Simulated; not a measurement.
# Cr2F6, PBE +U: a self-consistent calculation at fixed positions

Program: an electronic-structure code (development build), plane waves with its own PAW datasets. The cell matches entry 2102652 of the Crystallography Open Database, at 1.039 times its volume per atom.

## Input

Lengths are in Å, energies in eV and positions fractional. Keys for the starting density, mixing and convergence are left out.

```yaml
crystal:
  lattice:
    - [2.52536919, 1.45802175, 4.4616527]
    - [-2.52536919, 1.45802175, 4.4616527]
    - [0.0, -2.91604349, 4.4616527]
  atoms:
    - { symbol: Cr, position: [0.0, 0.0, 0.0] }
    - { symbol: Cr, position: [0.5, 0.5, 0.5] }
    - { symbol: F, position: [0.8653, 0.6347, 0.25] }
    - { symbol: F, position: [0.25, 0.8653, 0.6347] }
    - { symbol: F, position: [0.6347, 0.25, 0.8653] }
    - { symbol: F, position: [0.1347, 0.3653, 0.75] }
    - { symbol: F, position: [0.75, 0.1347, 0.3653] }
    - { symbol: F, position: [0.3653, 0.75, 0.1347] }
kpoints:
  mp_grid: { grid: [4, 4, 4], shift: [0.5, 0.5, 0.5] }
magnetization:
  spin_polarized: true
scf:
  occupations: { method: fermi_dirac }
hamiltonian:
  pseudopotentials: { kind: paw }
  xc: pbe
  hubbard:
    projectors: all-electron-ortho-atomic
    sites: [{ species: Cr, l: d, u_eff: 4.73 }]
basis:
  ecutwfc: 420
```

## Result

- Free energy: -11605.4896 eV per cell, -1450.6862 eV per atom (its zero depends on the PAW datasets)
- Energy extrapolated to zero smearing: -11605.4896 eV per cell
- Valence electrons: 70
- k-points at the start of the run: 32 (the crystal's symmetry wasn't imposed)
- Spin: collinear
- Total spin moment of the cell: about 0.0 μB

Electrons near each atom are the smooth valence density's integral over a sphere (radii in Å: Cr 1.40, F 0.96). The spheres may overlap, only waves up to 11 Å⁻¹ are summed, and the values aren't ionic charges. The spin moments are the program's own, from other spheres that don't overlap.

| Atom | Electrons | Spin moment, μB |
|---|---|---|
| Cr 1 | 13.99 | -2.42 |
| Cr 2 | 13.99 | 2.42 |
| F 3 | 6.76 | 0.00 |
| F 4 | 6.76 | 0.00 |
| F 5 | 6.76 | 0.00 |
| F 6 | 6.76 | 0.00 |
| F 7 | 6.76 | 0.00 |
| F 8 | 6.76 | 0.00 |

Long-wave Fourier components of the smooth valence density, as its integral over the cell times exp(-iG·r), in electrons:

| h k l | d, Å | Re | Im |
|---|---|---|---|
| 1 0 1 | 3.661 | 26.2 | 0.00 |
| 0 1 1 | 3.661 | 26.2 | 0.00 |
| 1 1 0 | 3.661 | 26.2 | 0.00 |
| 2 1 1 | 2.658 | 11.8 | 0.00 |
| 1 2 1 | 2.658 | 11.8 | 0.00 |
| 1 1 2 | 2.658 | 11.8 | 0.00 |
| 1 -1 0 | 2.525 | 2.75 | 0.00 |
| 0 1 -1 | 2.525 | 2.75 | 0.00 |
| 1 0 -1 | 2.525 | 2.75 | 0.00 |
| 2 2 2 | 2.231 | -12.0 | 0.00 |
| 0 2 1 | 2.198 | -20.3 | 0.00 |
| 2 0 1 | 2.198 | 20.3 | 0.00 |
| 2 1 0 | 2.198 | -20.3 | 0.00 |
| 1 2 0 | 2.198 | 20.3 | 0.00 |

This state isn't known to be the ground state.
